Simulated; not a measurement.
# Li8Pt16, PBE: a self-consistent calculation at fixed positions

Program: an electronic-structure code (development build), plane waves with its own PAW datasets. The cell is a crystal's, with a point defect. It was generated, and needn't be a real material.

## Input

Lengths are in Å, energies in eV and positions fractional. Keys for the starting density, mixing and convergence are left out.

```yaml
crystal:
  lattice:
    - [-3.731133, 7.512628, 3.753756]
    - [3.830159, -3.863781, 7.821472]
    - [3.776003, 3.784924, -0.01235]
  atoms:
    - { symbol: Li, position: [0.993299, 0.000641, 0.027015] }
    - { symbol: Li, position: [0.02379, 0.504947, 0.506743] }
    - { symbol: Li, position: [0.51406, 0.746628, 0.728458] }
    - { symbol: Li, position: [0.513468, 0.247346, 0.246473] }
    - { symbol: Li, position: [0.13496, 0.208376, 0.443476] }
    - { symbol: Li, position: [0.133685, 0.709362, 0.943559] }
    - { symbol: Pt, position: [0.619495, 0.933335, 0.213847] }
    - { symbol: Li, position: [0.609379, 0.459624, 0.693113] }
    - { symbol: Pt, position: [0.314105, 0.461245, 0.126922] }
    - { symbol: Pt, position: [0.27736, 0.963861, 0.637618] }
    - { symbol: Pt, position: [0.762802, 0.221535, 0.844042] }
    - { symbol: Pt, position: [0.811508, 0.715668, 0.336657] }
    - { symbol: Pt, position: [0.033883, 0.364154, 0.000624] }
    - { symbol: Pt, position: [0.045472, 0.839004, 0.456653] }
    - { symbol: Pt, position: [0.568716, 0.603076, 0.215667] }
    - { symbol: Pt, position: [0.545807, 0.098994, 0.72127] }
    - { symbol: Li, position: [0.325314, 0.435179, 0.570331] }
    - { symbol: Pt, position: [0.324306, 0.995401, 0.141332] }
    - { symbol: Pt, position: [0.790872, 0.183363, 0.333748] }
    - { symbol: Pt, position: [0.801109, 0.701315, 0.838688] }
    - { symbol: Pt, position: [0.299135, 0.710715, 0.336431] }
    - { symbol: Pt, position: [0.304115, 0.231607, 0.83285] }
    - { symbol: Pt, position: [0.832709, 0.989067, 0.607125] }
    - { symbol: Pt, position: [0.811519, 0.474466, 0.082437] }
kpoints:
  mp_grid: { grid: [2, 2, 4], shift: [0.5, 0.5, 0.0] }
magnetization:
  spin_polarized: false
scf:
  occupations: { method: fermi_dirac, width: 0.0986 }
  lower_state_search: "off"
hamiltonian:
  pseudopotentials: { kind: paw }
  xc: pbe
basis:
  ecutwfc: 420
```

## Result

- Free energy: -202009.7595 eV per cell, -8417.0733 eV per atom (its zero depends on the PAW datasets)
- Energy extrapolated to zero smearing: -202009.4787 eV per cell
- Valence electrons: 312
- k-points at the start of the run: 8
- Spin: not polarised

Electrons near each atom are the smooth valence density's integral over a sphere (radii in Å: Li 1.40, Pt 1.40). The spheres may overlap, only waves up to 11 Å⁻¹ are summed, and the values aren't ionic charges.

| Atom | Electrons |
|---|---|
| Li 1 | 2.49 |
| Li 2 | 2.49 |
| Li 3 | 2.43 |
| Li 4 | 2.59 |
| Li 5 | 2.47 |
| Li 6 | 2.47 |
| Pt 7 | 16.58 |
| Li 8 | 2.48 |
| Pt 9 | 16.91 |
| Pt 10 | 16.91 |
| Pt 11 | 17.04 |
| Pt 12 | 17.03 |
| Pt 13 | 16.94 |
| Pt 14 | 17.03 |
| Pt 15 | 17.05 |
| Pt 16 | 17.07 |
| Li 17 | 3.11 |
| Pt 18 | 16.88 |
| Pt 19 | 16.99 |
| Pt 20 | 17.02 |
| Pt 21 | 16.85 |
| Pt 22 | 16.90 |
| Pt 23 | 16.96 |
| Pt 24 | 17.11 |

Long-wave Fourier components of the smooth valence density, as its integral over the cell times exp(-iG·r), in electrons:

| h k l | d, Å | Re | Im |
|---|---|---|---|
| 0 1 0 | 9.397 | 24.7 | 5.97 |
| 1 0 0 | 8.671 | -6.69 | 26.2 |
| 1 -1 0 | 6.972 | -10.4 | -7.99 |
| 1 1 0 | 5.905 | -15.1 | 0.73 |
| 0 0 1 | 5.110 | 13.3 | -25.2 |
| 1 0 1 | 5.108 | -9.50 | 10.0 |
| 0 2 0 | 4.698 | 2.87 | -9.06 |
| 1 -1 1 | 4.592 | 21.4 | 7.25 |
| 0 1 1 | 4.574 | -5.78 | -5.96 |
| 1 -2 0 | 4.450 | -57.3 | -52.8 |
| 0 1 -1 | 4.409 | -82.5 | -64.3 |
| 1 1 1 | 4.390 | -56.8 | -47.7 |
| 2 0 0 | 4.336 | -64.0 | 40.3 |
| 2 -1 0 | 4.210 | -10.7 | -7.45 |

This state isn't known to be the ground state.
